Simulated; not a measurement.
# Sb2Cr2Na2, r2SCAN with spin-orbit coupling: a self-consistent calculation at fixed positions

Program: an electronic-structure code (development build), plane waves with its own PAW datasets. The cell is a known structure type with other elements put in, at an estimated volume. It was generated, and needn't be a real material.

## Input

Lengths are in Å, energies in eV and positions fractional. Keys for the starting density, mixing and convergence are left out.

```yaml
crystal:
  lattice:
    - [4.258942, 0.0, 0.0]
    - [-2.129471, 3.688353, 0.0]
    - [0.0, 0.0, 9.578509]
  atoms:
    - { symbol: Sb, position: [0.3333, 0.6667, 0.25] }
    - { symbol: Sb, position: [0.6666, 0.3333, 0.75] }
    - { symbol: Cr, position: [0.3333, 0.6667, 0.75] }
    - { symbol: Cr, position: [0.6666, 0.3333, 0.25] }
    - { symbol: Na, position: [0.0, 0.0, 0.0] }
    - { symbol: Na, position: [0.0, 0.0, 0.5] }
kpoints:
  mp_grid: { grid: [5, 5, 2], shift: [0.0, 0.0, 0.0] }
magnetization:
  noncollinear: true
  spin_orbit: true
scf:
  occupations: { method: fermi_dirac, width: 0.0388 }
hamiltonian:
  pseudopotentials: { kind: paw_fr }
  xc: r2scan
basis:
  ecutwfc: 500
```

## Result

- Free energy: -22711.8903 eV per cell, -3785.3151 eV per atom (its zero depends on the PAW datasets)
- Energy extrapolated to zero smearing: -22711.8610 eV per cell
- Valence electrons: 76
- k-points at the start of the run: 18
- Spin: spinor wavefunctions, with every site's spin moment under 0.01 μB

Electrons near each atom are the smooth valence density's integral over a sphere (radii in Å: Sb 1.40, Cr 1.40, Na 1.40). The spheres may overlap, only waves up to 11 Å⁻¹ are summed, and the values aren't ionic charges.

| Atom | Electrons |
|---|---|
| Sb 1 | 13.44 |
| Sb 2 | 13.44 |
| Cr 3 | 13.42 |
| Cr 4 | 13.42 |
| Na 5 | 8.22 |
| Na 6 | 8.22 |

Long-wave Fourier components of the smooth valence density, as its integral over the cell times exp(-iG·r), in electrons:

| h k l | d, Å | Re | Im |
|---|---|---|---|
| 0 0 2 | 4.789 | -32.0 | 0.00 |
| 0 1 0 | 3.688 | -6.57 | 0.00 |
| 1 0 0 | 3.688 | -6.58 | -0.01 |
| 1 -1 0 | 3.688 | -6.58 | -0.01 |
| 0 1 1 | 3.442 | -0.46 | 0.00 |
| 0 1 -1 | 3.442 | 0.46 | 0.00 |
| 1 0 1 | 3.442 | 0.46 | 0.00 |
| 1 0 -1 | 3.442 | -0.46 | 0.00 |
| 1 -1 1 | 3.442 | -0.46 | 0.00 |
| 1 -1 -1 | 3.442 | 0.46 | 0.00 |
| 0 1 2 | 2.922 | 31.1 | 0.00 |
| 0 1 -2 | 2.922 | 31.1 | 0.00 |
| 1 0 2 | 2.922 | 31.1 | 0.01 |
| 1 0 -2 | 2.922 | 31.1 | 0.01 |

A later search on this cell and these settings reached a state 804 meV per atom lower, so the state above isn't the ground state.
